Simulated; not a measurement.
# Ir4Se8, PBE: a self-consistent calculation at fixed positions

Program: an electronic-structure code (development build), plane waves with its own PAW datasets. The cell is a known structure type with other elements put in, at an estimated volume. It was generated, and needn't be a real material.

## Input

Lengths are in Å, energies in eV and positions fractional. Keys for the starting density, mixing and convergence are left out.

```yaml
crystal:
  lattice:
    - [5.968889, 0.0, 0.0]
    - [0.0, 5.968889, 0.0]
    - [0.0, 0.0, 5.968889]
  atoms:
    - { symbol: Ir, position: [0.0, 0.0, 0.0] }
    - { symbol: Ir, position: [0.5, 0.0, 0.5] }
    - { symbol: Ir, position: [0.5, 0.5, 0.0] }
    - { symbol: Ir, position: [0.0, 0.5, 0.5] }
    - { symbol: Se, position: [0.384, 0.384, 0.384] }
    - { symbol: Se, position: [0.116, 0.616, 0.884] }
    - { symbol: Se, position: [0.884, 0.116, 0.616] }
    - { symbol: Se, position: [0.616, 0.884, 0.116] }
    - { symbol: Se, position: [0.616, 0.616, 0.616] }
    - { symbol: Se, position: [0.884, 0.384, 0.116] }
    - { symbol: Se, position: [0.116, 0.884, 0.384] }
    - { symbol: Se, position: [0.384, 0.116, 0.884] }
kpoints:
  mp_grid: { grid: [3, 3, 3], shift: [0.5, 0.5, 0.5] }
magnetization:
  spin_polarized: false
scf:
  occupations: { method: fermi_dirac }
  lower_state_search: "off"
hamiltonian:
  pseudopotentials: { kind: paw }
  xc: pbe
basis:
  ecutwfc: 420
```

## Result

- Free energy: -91495.6221 eV per cell, -7624.6352 eV per atom (its zero depends on the PAW datasets)
- Energy extrapolated to zero smearing: -91495.4678 eV per cell
- Valence electrons: 196
- k-points at the start of the run: 4
- Spin: not polarised

Electrons near each atom are the smooth valence density's integral over a sphere (radii in Å: Ir 1.40, Se 1.40). The spheres may overlap, only waves up to 11 Å⁻¹ are summed, and the values aren't ionic charges.

| Atom | Electrons |
|---|---|
| Ir 1 | 16.23 |
| Ir 2 | 16.23 |
| Ir 3 | 16.23 |
| Ir 4 | 16.23 |
| Se 5 | 15.28 |
| Se 6 | 15.28 |
| Se 7 | 15.28 |
| Se 8 | 15.28 |
| Se 9 | 15.28 |
| Se 10 | 15.28 |
| Se 11 | 15.28 |
| Se 12 | 15.28 |

Long-wave Fourier components of the smooth valence density, as its integral over the cell times exp(-iG·r), in electrons:

| h k l | d, Å | Re | Im |
|---|---|---|---|
| 1 1 1 | 3.446 | 6.08 | 0.00 |
| 1 1 -1 | 3.446 | 6.08 | 0.00 |
| 1 -1 1 | 3.446 | 6.08 | 0.00 |
| 1 -1 -1 | 3.446 | 6.08 | 0.00 |
| 0 0 2 | 2.984 | 49.3 | 0.00 |
| 0 2 0 | 2.984 | 49.3 | 0.00 |
| 2 0 0 | 2.984 | 49.3 | 0.00 |
| 0 2 1 | 2.669 | 52.8 | 0.00 |
| 0 2 -1 | 2.669 | -52.8 | 0.00 |
| 1 0 2 | 2.669 | 52.8 | 0.00 |
| 1 0 -2 | 2.669 | -52.8 | 0.00 |
| 2 1 0 | 2.669 | 52.8 | 0.00 |
| 2 -1 0 | 2.669 | -52.8 | 0.00 |
| 1 1 2 | 2.437 | -36.8 | 0.00 |

This state isn't known to be the ground state.
